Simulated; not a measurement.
# RbScS2, r2SCAN: a self-consistent calculation at fixed positions

Program: an electronic-structure code (development build), plane waves with its own PAW datasets. The cell matches entry 2020008 of the Crystallography Open Database, at 1.005 times its volume per atom.

## Input

Lengths are in Å, energies in eV and positions fractional. Keys for the starting density, mixing and convergence are left out.

```yaml
crystal:
  lattice:
    - [1.91841744, 1.10760193, 7.56567457]
    - [-1.91841744, 1.10760193, 7.56567457]
    - [0.0, -2.21519385, 7.56567457]
  atoms:
    - { symbol: Rb, position: [0.0, 0.0, 0.0] }
    - { symbol: Sc, position: [0.5, 0.5, 0.5] }
    - { symbol: S, position: [0.22811, 0.22811, 0.22811] }
    - { symbol: S, position: [0.77189, 0.77189, 0.77189] }
kpoints:
  mp_grid: { grid: [6, 6, 6], shift: [0.5, 0.5, 0.5] }
magnetization:
  spin_polarized: false
scf:
  occupations: { method: fermi_dirac }
  lower_state_search: "off"
hamiltonian:
  pseudopotentials: { kind: paw }
  xc: r2scan
basis:
  ecutwfc: 500
```

## Result

- Free energy: -7238.2121 eV per cell, -1809.5530 eV per atom (its zero depends on the PAW datasets)
- Energy extrapolated to zero smearing: -7238.2121 eV per cell
- Valence electrons: 32
- k-points at the start of the run: 28
- Spin: not polarised

Electrons near each atom are the smooth valence density's integral over a sphere (radii in Å: Rb 1.40, Sc 1.40, S 1.32). The spheres may overlap, only waves up to 11 Å⁻¹ are summed, and the values aren't ionic charges.

| Atom | Electrons |
|---|---|
| Rb 1 | 7.50 |
| Sc 2 | 9.45 |
| S 3 | 5.43 |
| S 4 | 5.43 |

Long-wave Fourier components of the smooth valence density, as its integral over the cell times exp(-iG·r), in electrons:

| h k l | d, Å | Re | Im |
|---|---|---|---|
| 1 1 1 | 7.566 | -6.42 | 0.00 |
| 2 2 2 | 3.783 | 7.55 | 0.00 |
| 1 0 0 | 3.288 | -1.15 | 0.00 |
| 0 1 0 | 3.288 | -1.15 | 0.00 |
| 0 0 1 | 3.288 | -1.15 | 0.00 |
| 1 0 1 | 3.189 | 5.30 | 0.00 |
| 0 1 1 | 3.189 | 5.30 | 0.00 |
| 1 1 0 | 3.189 | 5.30 | 0.00 |
| 2 1 1 | 2.867 | 14.2 | 0.00 |
| 1 1 2 | 2.867 | 14.2 | 0.00 |
| 1 2 1 | 2.867 | 14.2 | 0.00 |
| 2 1 2 | 2.681 | 0.62 | 0.00 |
| 1 2 2 | 2.681 | 0.62 | 0.00 |
| 2 2 1 | 2.681 | 0.62 | 0.00 |

This state isn't known to be the ground state.
